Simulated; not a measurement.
# Mg2Na4Sn2, PBE0: a self-consistent calculation at fixed positions

Program: an electronic-structure code (development build), plane waves with its own PAW datasets. The cell is a crystal's, with a point defect. It was generated, and needn't be a real material.

## Input

Lengths are in Å, energies in eV and positions fractional. Keys for the starting density, mixing and convergence are left out.

```yaml
crystal:
  lattice:
    - [5.223925, -0.048399, -0.141941]
    - [-2.653877, 4.358876, 0.178611]
    - [-0.283821, 0.248531, 10.494934]
  atoms:
    - { symbol: Mg, position: [0.34775, 0.725496, 0.579072] }
    - { symbol: Na, position: [0.669346, 0.350118, 0.076594] }
    - { symbol: Na, position: [0.314347, 0.679022, 0.920827] }
    - { symbol: Na, position: [0.681998, 0.325281, 0.419142] }
    - { symbol: Na, position: [0.017534, 0.017568, 0.228262] }
    - { symbol: Mg, position: [0.023809, 0.016491, 0.754799] }
    - { symbol: Sn, position: [0.349863, 0.68568, 0.260668] }
    - { symbol: Sn, position: [0.682885, 0.307646, 0.733624] }
kpoints:
  mp_grid: { grid: [3, 3, 1], shift: [0, 0, 0] }
magnetization:
  spin_polarized: false
scf:
  occupations: { method: fermi_dirac, width: 0.0181 }
hamiltonian:
  pseudopotentials: { kind: paw }
  xc: pbe0
basis:
  ecutwfc: 420
```

## Result

The hybrid ran on the mesh above. Its free energy and density were then corrected to a 4×4×2 mesh, by adding the change that a PBE run showed between the two meshes.

- Free energy: -21850.8944 eV per cell, -2731.3618 eV per atom (its zero depends on the PAW datasets)
- Valence electrons: 84
- k-points at the start of the run: 5
- Spin: not polarised

Electrons near each atom are the smooth valence density's integral over a sphere (radii in Å: Mg 1.40, Na 1.40, Sn 1.40). The spheres may overlap, only waves up to 11 Å⁻¹ are summed, and the values aren't ionic charges.

| Atom | Electrons |
|---|---|
| Mg 1 | 8.68 |
| Na 2 | 8.23 |
| Na 3 | 8.24 |
| Na 4 | 8.26 |
| Na 5 | 8.36 |
| Mg 6 | 8.79 |
| Sn 7 | 12.19 |
| Sn 8 | 12.24 |

Long-wave Fourier components of the smooth valence density, as its integral over the cell times exp(-iG·r), in electrons:

| h k l | d, Å | Re | Im |
|---|---|---|---|
| 0 0 1 | 10.474 | -1.51 | 1.37 |
| 0 0 2 | 5.237 | -21.3 | -2.72 |
| 1 -1 0 | 4.503 | -16.2 | -0.25 |
| 1 0 0 | 4.436 | -9.50 | -1.07 |
| 0 1 0 | 4.330 | -4.62 | 0.16 |
| 1 -1 -1 | 4.248 | -0.95 | 2.08 |
| 1 0 -1 | 4.116 | 7.69 | -2.99 |
| 0 1 1 | 4.071 | 5.29 | 2.25 |
| 1 0 1 | 4.054 | -1.49 | 1.02 |
| 1 -1 1 | 4.034 | 9.28 | -3.46 |
| 0 1 -1 | 3.936 | -6.48 | -2.91 |
| 1 -1 -2 | 3.541 | -9.63 | -0.55 |
| 0 0 3 | 3.491 | 1.55 | -0.31 |
| 1 0 -2 | 3.421 | -14.8 | 0.75 |

This state isn't known to be the ground state.
